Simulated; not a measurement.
# H8Cl2N4Zn, PBE: a self-consistent calculation at fixed positions

Program: an electronic-structure code (development build), plane waves with its own PAW datasets. The cell is strained, with displaced atoms. It was generated, and needn't be a real material.

## Input

Lengths are in Å, energies in eV and positions fractional. Keys for the starting density, mixing and convergence are left out.

```yaml
crystal:
  lattice:
    - [4.463938, 3.952486, 0.013202]
    - [4.486649, -3.978265, 0.023115]
    - [1.084857, 0.001809, -4.000178]
  atoms:
    - { symbol: H, position: [0.297403, 0.998684, 0.519366] }
    - { symbol: H, position: [0.989319, 0.676549, 0.545002] }
    - { symbol: H, position: [0.67451, 0.993121, 0.559088] }
    - { symbol: H, position: [0.981189, 0.326146, 0.465581] }
    - { symbol: Cl, position: [0.276238, 0.293592, 0.993864] }
    - { symbol: Cl, position: [0.724148, 0.705025, 0.99088] }
    - { symbol: "N", position: [0.238643, 0.837784, 0.633798] }
    - { symbol: "N", position: [0.140646, 0.770972, 0.390341] }
    - { symbol: "N", position: [0.762907, 0.129425, 0.400664] }
    - { symbol: "N", position: [0.847471, 0.267128, 0.613657] }
    - { symbol: H, position: [0.361173, 0.740185, 0.679538] }
    - { symbol: H, position: [0.283303, 0.624433, 0.333515] }
    - { symbol: H, position: [0.594336, 0.269628, 0.310517] }
    - { symbol: H, position: [0.717717, 0.376503, 0.698565] }
    - { symbol: Zn, position: [0.003852, 0.007793, 0.975905] }
kpoints:
  mp_grid: { grid: [3, 3, 5], shift: [0.0, 0.0, 0.5] }
magnetization:
  spin_polarized: false
scf:
  occupations: { method: fermi_dirac }
  lower_state_search: "off"
hamiltonian:
  pseudopotentials: { kind: paw }
  xc: pbe
basis:
  ecutwfc: 420
```

## Result

- Free energy: -7143.8829 eV per cell, -476.2589 eV per atom (its zero depends on the PAW datasets)
- Energy extrapolated to zero smearing: -7143.8829 eV per cell
- Valence electrons: 54
- k-points at the start of the run: 23
- Spin: not polarised

Electrons near each atom are the smooth valence density's integral over a sphere (radii in Å: H 0.66, Cl 1.28, N 1.02, Zn 1.40). The spheres may overlap, only waves up to 11 Å⁻¹ are summed, and the values aren't ionic charges.

| Atom | Electrons |
|---|---|
| H 1 | 0.90 |
| H 2 | 0.78 |
| H 3 | 0.88 |
| H 4 | 1.07 |
| Cl 5 | 6.22 |
| Cl 6 | 6.22 |
| N 7 | 5.69 |
| N 8 | 5.34 |
| N 9 | 5.14 |
| N 10 | 5.48 |
| H 11 | 1.20 |
| H 12 | 0.73 |
| H 13 | 0.61 |
| H 14 | 0.97 |
| Zn 15 | 11.31 |

Long-wave Fourier components of the smooth valence density, as its integral over the cell times exp(-iG·r), in electrons:

| h k l | d, Å | Re | Im |
|---|---|---|---|
| 0 1 0 | 5.863 | 12.6 | 0.08 |
| 1 0 0 | 5.827 | 14.4 | -0.12 |
| 1 1 0 | 4.324 | 15.0 | -0.63 |
| 0 0 1 | 4.005 | 3.59 | 3.02 |
| 1 -1 0 | 3.965 | 4.19 | -0.41 |
| 0 1 1 | 3.611 | 3.14 | 0.35 |
| 1 0 1 | 3.609 | 4.08 | 0.53 |
| 1 1 1 | 3.409 | -0.70 | 0.52 |
| 0 1 -1 | 3.069 | 2.83 | -1.40 |
| 1 0 -1 | 3.059 | 2.85 | -1.84 |
| 0 2 0 | 2.932 | -6.30 | 0.54 |
| 2 0 0 | 2.913 | -7.03 | -0.31 |
| 1 -1 1 | 2.821 | 23.3 | 0.28 |
| 1 -1 -1 | 2.814 | 22.5 | 0.02 |

This state isn't known to be the ground state.
